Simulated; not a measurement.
# N2W2, Hartree-Fock: a self-consistent calculation at fixed positions

Program: an electronic-structure code (development build), plane waves with its own PAW datasets. The cell is strained, with displaced atoms. It was generated, and needn't be a real material.

## Input

Lengths are in Å, energies in eV and positions fractional. Keys for the starting density, mixing and convergence are left out.

```yaml
crystal:
  lattice:
    - [1.371505, 2.493986, -0.013792]
    - [-1.530025, 2.585508, -0.039738]
    - [0.050813, -0.060528, 5.606432]
  atoms:
    - { symbol: "N", position: [0.023136, 0.971333, 0.995704] }
    - { symbol: "N", position: [0.03019, 0.939942, 0.509027] }
    - { symbol: W, position: [0.302271, 0.316451, 0.2766] }
    - { symbol: W, position: [0.370788, 0.349201, 0.773896] }
kpoints:
  mp_grid: { grid: [5, 5, 2], shift: [0, 0, 0] }
magnetization:
  spin_polarized: false
scf:
  occupations: { method: cold, width: 0.0139 }
hamiltonian:
  pseudopotentials: { kind: paw }
  xc: hf
basis:
  ecutwfc: 420
```

## Result

The hybrid ran on the mesh above. Its free energy and density were then corrected to a 7×7×3 mesh, by adding the change that a PBE run showed between the two meshes.

- Free energy: -21264.1321 eV per cell, -5316.0330 eV per atom (its zero depends on the PAW datasets)
- Valence electrons: 38
- k-points at the start of the run: 26
- Spin: not polarised

Electrons near each atom are the smooth valence density's integral over a sphere (radii in Å: N 1.02, W 1.40). The spheres may overlap, only waves up to 11 Å⁻¹ are summed, and the values aren't ionic charges.

| Atom | Electrons |
|---|---|
| N 1 | 5.25 |
| N 2 | 5.23 |
| W 3 | 12.77 |
| W 4 | 12.92 |

Long-wave Fourier components of the smooth valence density, as the integral over the cell of the density times exp(-iG·r), in electrons:

| h k l | d, Å | Re | Im |
|---|---|---|---|
| 0 0 1 | 5.605 | -0.19 | 0.39 |
| 0 0 2 | 2.802 | -6.44 | 4.11 |
| 0 1 0 | 2.586 | -0.24 | -8.56 |
| 1 1 0 | 2.536 | 0.41 | 10.2 |
| 1 0 0 | 2.450 | -0.04 | -9.98 |
| 0 1 -1 | 2.371 | 0.65 | 0.36 |
| 1 1 -1 | 2.328 | 2.13 | -3.21 |
| 0 1 1 | 2.325 | -0.53 | -1.04 |
| 1 1 1 | 2.293 | -1.01 | 2.68 |
| 1 0 1 | 2.249 | -1.21 | -1.15 |
| 1 0 -1 | 2.241 | 0.80 | 1.84 |
| 0 1 -2 | 1.925 | 5.17 | 8.02 |
| 1 1 -2 | 1.900 | 8.54 | -3.81 |
| 0 1 2 | 1.877 | 8.63 | 5.36 |

This state isn't known to be the ground state.
